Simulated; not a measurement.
# As, a composed functional: a self-consistent calculation at fixed positions

Program: an electronic-structure code (development build), plane waves with its own PAW datasets. The system is an isolated atom, molecule or cluster in a periodic box.

## Input

Lengths are in Å, energies in eV and positions fractional. Keys for the starting density, mixing and convergence are left out.

```yaml
crystal:
  lattice:
    - [10.255272, 0.0, 0.0]
    - [0.0, 10.253619, 0.0]
    - [0.0, 0.0, 9.802457]
  atoms:
    - { symbol: As, position: [0.5, 0.5, 0.5], spin: 3.0 }
kpoints:
  mp_grid: { grid: [1, 1, 1], shift: [0, 0, 0] }
magnetization:
  spin_polarized: true
scf:
  occupations: { method: fermi_dirac }
hamiltonian:
  pseudopotentials: { kind: paw }
  xc:
    exchange: pbe
    correlation: pbe
    exx: { coeff: 0.403, omega: 0.105 }
basis:
  ecutwfc: 420
```

## Result

- Free energy: -4855.3542 eV per cell, -4855.3542 eV per atom (its zero depends on the PAW datasets)
- Valence electrons: 15
- k-points at the start of the run: 1
- Spin: collinear
- Total spin moment of the cell: about 3.0 μB

Electrons near each atom are the smooth valence density's integral over a sphere (radii in Å: As 1.40). The spheres may overlap, only waves up to 11 Å⁻¹ are summed, and the values aren't ionic charges. The spin moments are the program's own, from other spheres that don't overlap.

| Atom | Electrons | Spin moment, μB |
|---|---|---|
| As 1 | 13.47 | 3.00 |

Long-wave Fourier components of the smooth valence density, as its integral over the cell times exp(-iG·r), in electrons:

| h k l | d, Å | Re | Im |
|---|---|---|---|
| 1 0 0 | 10.255 | -14.4 | 0.00 |
| 0 1 0 | 10.254 | -14.4 | 0.00 |
| 0 0 1 | 9.803 | -14.3 | 0.00 |
| 1 1 0 | 7.251 | 13.8 | 0.00 |
| 1 -1 0 | 7.251 | 13.8 | 0.00 |
| 1 0 1 | 7.086 | 13.7 | 0.00 |
| 1 0 -1 | 7.086 | 13.7 | 0.00 |
| 0 1 1 | 7.085 | 13.7 | 0.00 |
| 0 1 -1 | 7.085 | 13.7 | 0.00 |
| 1 1 1 | 5.830 | -13.2 | 0.00 |
| 1 1 -1 | 5.830 | -13.2 | 0.00 |
| 1 -1 1 | 5.830 | -13.2 | 0.00 |
| 1 -1 -1 | 5.830 | -13.2 | 0.00 |
| 2 0 0 | 5.128 | 12.7 | 0.00 |

This state isn't known to be the ground state.
